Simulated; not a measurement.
# Ba2Ti2O6, r2SCAN: a self-consistent calculation at fixed positions

Program: an electronic-structure code (development build), plane waves with its own PAW datasets. The cell matches entry 9014492 of the Crystallography Open Database, at 0.977 times its volume per atom.

## Input

Lengths are in Å, energies in eV and positions fractional. Keys for the starting density, mixing and convergence are left out.

```yaml
crystal:
  lattice:
    - [-3.95251307, 0.0, 0.0]
    - [0.0, -5.63134866, 5.65129581]
    - [0.0, 2.81567433, 2.8256479]
  atoms:
    - { symbol: Ba, position: [0.0, 0.0, 0.0] }
    - { symbol: Ba, position: [0.0, 0.5, 0.0] }
    - { symbol: Ti, position: [0.5, 0.2585, 0.517] }
    - { symbol: Ti, position: [0.5, 0.7585, 0.517] }
    - { symbol: O, position: [0.0, 0.2445, 0.489] }
    - { symbol: O, position: [0.0, 0.7445, 0.489] }
    - { symbol: O, position: [0.5, 0.496165, 0.50453] }
    - { symbol: O, position: [0.5, 0.996165, 0.50453] }
    - { symbol: O, position: [0.5, 0.252265, 0.99233] }
    - { symbol: O, position: [0.5, 0.752265, 0.99233] }
kpoints:
  mp_grid: { grid: [5, 3, 5], shift: [0.5, 0.0, 0.0] }
magnetization:
  spin_polarized: false
scf:
  occupations: { method: fermi_dirac, width: 0.1214 }
hamiltonian:
  pseudopotentials: { kind: paw }
  xc: r2scan
basis:
  ecutwfc: 500
```

## Result

- Free energy: -20367.5751 eV per cell, -2036.7575 eV per atom (its zero depends on the PAW datasets)
- Energy extrapolated to zero smearing: -20367.5750 eV per cell
- Valence electrons: 80
- k-points at the start of the run: 24
- Spin: not polarised

Electrons near each atom are the smooth valence density's integral over a sphere (radii in Å: Ba 1.40, Ti 1.40, O 0.95). The spheres may overlap, only waves up to 11 Å⁻¹ are summed, and the values aren't ionic charges.

| Atom | Electrons |
|---|---|
| Ba 1 | 7.45 |
| Ba 2 | 7.45 |
| Ti 3 | 11.83 |
| Ti 4 | 11.83 |
| O 5 | 5.76 |
| O 6 | 5.76 |
| O 7 | 5.76 |
| O 8 | 5.76 |
| O 9 | 5.76 |
| O 10 | 5.76 |

Long-wave Fourier components of the smooth valence density, as its integral over the cell times exp(-iG·r), in electrons:

| h k l | d, Å | Re | Im |
|---|---|---|---|
| 0 2 0 | 3.989 | -16.9 | 1.94 |
| 0 0 1 | 3.989 | -16.9 | 1.94 |
| 1 0 0 | 3.953 | -17.0 | 0.00 |
| 0 2 1 | 2.826 | 10.5 | -2.10 |
| 0 2 -1 | 2.816 | 10.9 | 0.00 |
| 1 2 0 | 2.808 | 10.8 | -2.75 |
| 1 -2 0 | 2.808 | 10.8 | 2.75 |
| 1 0 1 | 2.808 | 10.8 | -2.75 |
| 1 0 -1 | 2.808 | 10.8 | 2.75 |
| 1 2 1 | 2.299 | 14.3 | 3.74 |
| 1 -2 -1 | 2.299 | 14.3 | -3.74 |
| 1 2 -1 | 2.293 | 14.0 | 0.00 |
| 1 -2 1 | 2.293 | 14.0 | 0.00 |
| 0 4 0 | 1.994 | 29.3 | -0.89 |

This state isn't known to be the ground state.
